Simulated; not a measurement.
# O8Re2Bi2, PBE: a self-consistent calculation at fixed positions

Program: an electronic-structure code (development build), plane waves with its own PAW datasets. The cell matches entry 1522924 of the Crystallography Open Database, at 0.983 times its volume per atom.

## Input

Lengths are in Å, energies in eV and positions fractional. Keys for the starting density, mixing and convergence are left out.

```yaml
crystal:
  lattice:
    - [3.817665, 0.0, 0.0]
    - [1.908832, -7.415557, 0.0]
    - [0.0, 0.0, -5.503244]
  atoms:
    - { symbol: O, position: [0.188, 0.624, 0.515] }
    - { symbol: O, position: [0.812, 0.376, 0.015] }
    - { symbol: O, position: [0.812, 0.376, 0.485] }
    - { symbol: O, position: [0.188, 0.624, 0.985] }
    - { symbol: Re, position: [0.0839, 0.8322, 0.75] }
    - { symbol: Re, position: [0.9161, 0.1678, 0.25] }
    - { symbol: Bi, position: [0.312, 0.376, 0.75] }
    - { symbol: Bi, position: [0.688, 0.624, 0.25] }
    - { symbol: O, position: [0.591, 0.818, 0.75] }
    - { symbol: O, position: [0.409, 0.182, 0.25] }
    - { symbol: O, position: [0.0, 0.0, 0.0] }
    - { symbol: O, position: [0.0, 0.0, 0.5] }
kpoints:
  mp_grid: { grid: [5, 3, 3], shift: [0.5, 0.5, 0.5] }
magnetization:
  spin_polarized: false
scf:
  occupations: { method: fermi_dirac }
  lower_state_search: "off"
hamiltonian:
  pseudopotentials: { kind: paw }
  xc: pbe
basis:
  ecutwfc: 420
```

## Result

- Free energy: -51066.2269 eV per cell, -4255.5189 eV per atom (its zero depends on the PAW datasets)
- Energy extrapolated to zero smearing: -51066.1245 eV per cell
- Valence electrons: 108
- k-points at the start of the run: 16
- Spin: not polarised

Electrons near each atom are the smooth valence density's integral over a sphere (radii in Å: O 0.95, Re 1.40, Bi 1.40). The spheres may overlap, only waves up to 11 Å⁻¹ are summed, and the values aren't ionic charges.

| Atom | Electrons |
|---|---|
| O 1 | 5.74 |
| O 2 | 5.74 |
| O 3 | 5.74 |
| O 4 | 5.74 |
| Re 5 | 14.73 |
| Re 6 | 14.73 |
| Bi 7 | 12.68 |
| Bi 8 | 12.68 |
| O 9 | 5.79 |
| O 10 | 5.79 |
| O 11 | 5.83 |
| O 12 | 5.83 |

Long-wave Fourier components of the smooth valence density, as its integral over the cell times exp(-iG·r), in electrons:

| h k l | d, Å | Re | Im |
|---|---|---|---|
| 0 1 0 | 7.416 | -5.65 | 0.00 |
| 0 1 1 | 4.419 | -15.0 | 0.00 |
| 0 1 -1 | 4.419 | 15.0 | 0.00 |
| 0 2 0 | 3.708 | -6.10 | 0.00 |
| 1 0 0 | 3.697 | 18.6 | 0.00 |
| 1 1 0 | 3.697 | 18.6 | 0.00 |
| 0 2 1 | 3.075 | -35.4 | 0.00 |
| 0 2 -1 | 3.075 | 35.4 | 0.00 |
| 1 0 1 | 3.069 | 19.8 | 0.00 |
| 1 0 -1 | 3.069 | -19.8 | 0.00 |
| 1 1 1 | 3.069 | -19.8 | 0.00 |
| 1 1 -1 | 3.069 | 19.8 | 0.00 |
| 1 2 0 | 3.022 | 8.00 | 0.00 |
| 1 -1 0 | 3.022 | 8.00 | 0.00 |

This state isn't known to be the ground state.
